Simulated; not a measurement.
# Cr2Se6B2, r2SCAN: a self-consistent calculation at fixed positions

Program: an electronic-structure code (development build), plane waves with its own PAW datasets. The cell is a known structure type with other elements put in, at an estimated volume. It was generated, and needn't be a real material.

## Input

Lengths are in Å, energies in eV and positions fractional. Keys for the starting density, mixing and convergence are left out.

```yaml
crystal:
  lattice:
    - [2.964932, 5.135408, 0.0]
    - [-2.964932, 5.135408, 0.0]
    - [0.0, -3.423605, 6.150733]
  atoms:
    - { symbol: Cr, position: [0.0, 0.0, 0.0] }
    - { symbol: Cr, position: [0.5, 0.5, 0.5] }
    - { symbol: Se, position: [0.95, 0.25, 0.75] }
    - { symbol: Se, position: [0.55, 0.95, 0.75] }
    - { symbol: Se, position: [0.25, 0.55, 0.75] }
    - { symbol: Se, position: [0.05, 0.75, 0.25] }
    - { symbol: Se, position: [0.45, 0.05, 0.25] }
    - { symbol: Se, position: [0.75, 0.45, 0.25] }
    - { symbol: B, position: [0.25, 0.25, 0.75] }
    - { symbol: B, position: [0.75, 0.75, 0.25] }
kpoints:
  mp_grid: { grid: [4, 4, 3], shift: [0.0, 0.0, 0.0] }
magnetization:
  spin_polarized: false
scf:
  occupations: { method: fermi_dirac, width: 0.0427 }
  lower_state_search: "off"
hamiltonian:
  pseudopotentials: { kind: paw }
  xc: r2scan
basis:
  ecutwfc: 500
```

## Result

- Free energy: -39944.9413 eV per cell, -3994.4941 eV per atom (its zero depends on the PAW datasets)
- Energy extrapolated to zero smearing: -39944.8912 eV per cell
- Valence electrons: 130
- k-points at the start of the run: 17
- Spin: not polarised

Electrons near each atom are the smooth valence density's integral over a sphere (radii in Å: Cr 1.40, Se 1.40, B 1.15). The spheres may overlap, only waves up to 11 Å⁻¹ are summed, and the values aren't ionic charges.

| Atom | Electrons |
|---|---|
| Cr 1 | 13.14 |
| Cr 2 | 13.14 |
| Se 3 | 15.42 |
| Se 4 | 15.42 |
| Se 5 | 15.42 |
| Se 6 | 15.42 |
| Se 7 | 15.42 |
| Se 8 | 15.42 |
| B 9 | 3.82 |
| B 10 | 3.82 |

Long-wave Fourier components of the smooth valence density, as its integral over the cell times exp(-iG·r), in electrons:

| h k l | d, Å | Re | Im |
|---|---|---|---|
| 0 1 -1 | 4.487 | 8.56 | 0.00 |
| 1 0 -1 | 4.487 | 8.56 | 0.00 |
| 1 1 0 | 4.487 | 8.55 | 0.00 |
| 0 1 1 | 3.432 | 32.4 | 0.00 |
| 1 0 1 | 3.432 | 32.4 | 0.00 |
| 1 1 -2 | 3.432 | 32.4 | 0.00 |
| 0 0 2 | 3.075 | -50.2 | 0.00 |
| 1 -1 0 | 2.965 | -9.66 | 0.00 |
| 1 2 -1 | 2.965 | -9.66 | 0.00 |
| 2 1 -1 | 2.965 | -9.66 | 0.00 |
| 1 -1 1 | 2.671 | -50.0 | 0.00 |
| 1 -1 -1 | 2.671 | 50.0 | 0.00 |
| 1 2 0 | 2.671 | -50.0 | 0.00 |
| 1 2 -2 | 2.671 | 50.0 | 0.00 |

This state isn't known to be the ground state.
